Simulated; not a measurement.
# Mg4Si4Ce2, a composed functional: a self-consistent calculation at fixed positions

Program: an electronic-structure code (development build), plane waves with its own PAW datasets. The cell is a slab in vacuum. It was generated, and needn't be a real material.

## Input

Lengths are in Å, energies in eV and positions fractional. Keys for the starting density, mixing and convergence are left out.

```yaml
crystal:
  lattice:
    - [6.202549, 0.0, 0.0]
    - [3.265093, 6.520654, 0.0]
    - [0.0, 0.0, 16.537177]
  atoms:
    - { symbol: Mg, position: [0.220084, 0.617753, 0.079378] }
    - { symbol: Mg, position: [0.596669, 0.843324, 0.247129] }
    - { symbol: Mg, position: [0.689883, 0.629418, 0.077751] }
    - { symbol: Mg, position: [0.092564, 0.820455, 0.250751] }
    - { symbol: Si, position: [0.769312, 0.904554, 0.127921] }
    - { symbol: Si, position: [0.234997, 0.128227, 0.291448] }
    - { symbol: Si, position: [0.59601, 0.310072, 0.049013] }
    - { symbol: Si, position: [0.995081, 0.517362, 0.204697] }
    - { symbol: Ce, position: [0.23151, 0.106771, 0.084103] }
    - { symbol: Ce, position: [0.591221, 0.347717, 0.260951] }
kpoints:
  mp_grid: { grid: [3, 3, 1], shift: [0.5, 0.0, 0.0] }
magnetization:
  spin_polarized: false
scf:
  occupations: { method: gaussian, width: 0.0445 }
  lower_state_search: "off"
hamiltonian:
  pseudopotentials: { kind: paw }
  xc: { exchange: slater, correlation: lda }
basis:
  ecutwfc: 420
```

## Result

- Free energy: -22831.1216 eV per cell, -2283.1122 eV per atom (its zero depends on the PAW datasets)
- Energy extrapolated to zero smearing: -22831.1057 eV per cell
- Valence electrons: 80
- k-points at the start of the run: 5
- Spin: not polarised

Electrons near each atom are the smooth valence density's integral over a sphere (radii in Å: Mg 1.40, Si 1.40, Ce 1.40). The spheres may overlap, only waves up to 11 Å⁻¹ are summed, and the values aren't ionic charges.

| Atom | Electrons |
|---|---|
| Mg 1 | 9.04 |
| Mg 2 | 9.25 |
| Mg 3 | 9.09 |
| Mg 4 | 8.96 |
| Si 5 | 3.30 |
| Si 6 | 3.02 |
| Si 7 | 3.02 |
| Si 8 | 3.17 |
| Ce 9 | 9.23 |
| Ce 10 | 9.21 |

Long-wave Fourier components of the smooth valence density, as its integral over the cell times exp(-iG·r), in electrons:

| h k l | d, Å | Re | Im |
|---|---|---|---|
| 0 0 1 | 16.537 | 33.1 | -57.7 |
| 0 0 2 | 8.269 | -16.9 | -29.2 |
| 0 1 0 | 6.521 | -1.51 | 11.7 |
| 0 1 1 | 6.066 | 4.23 | 4.02 |
| 0 1 -1 | 6.066 | -15.2 | 7.62 |
| 1 1 0 | 5.655 | -0.04 | -1.09 |
| 1 0 0 | 5.546 | -6.70 | -2.50 |
| 0 0 3 | 5.512 | 1.85 | -0.39 |
| 1 1 1 | 5.351 | -1.62 | -3.66 |
| 1 1 -1 | 5.351 | -3.60 | -2.41 |
| 1 0 1 | 5.258 | -1.71 | 1.21 |
| 1 0 -1 | 5.258 | -1.64 | -8.23 |
| 0 1 2 | 5.120 | 0.27 | -0.20 |
| 0 1 -2 | 5.120 | -15.4 | -9.37 |

This state isn't known to be the ground state.
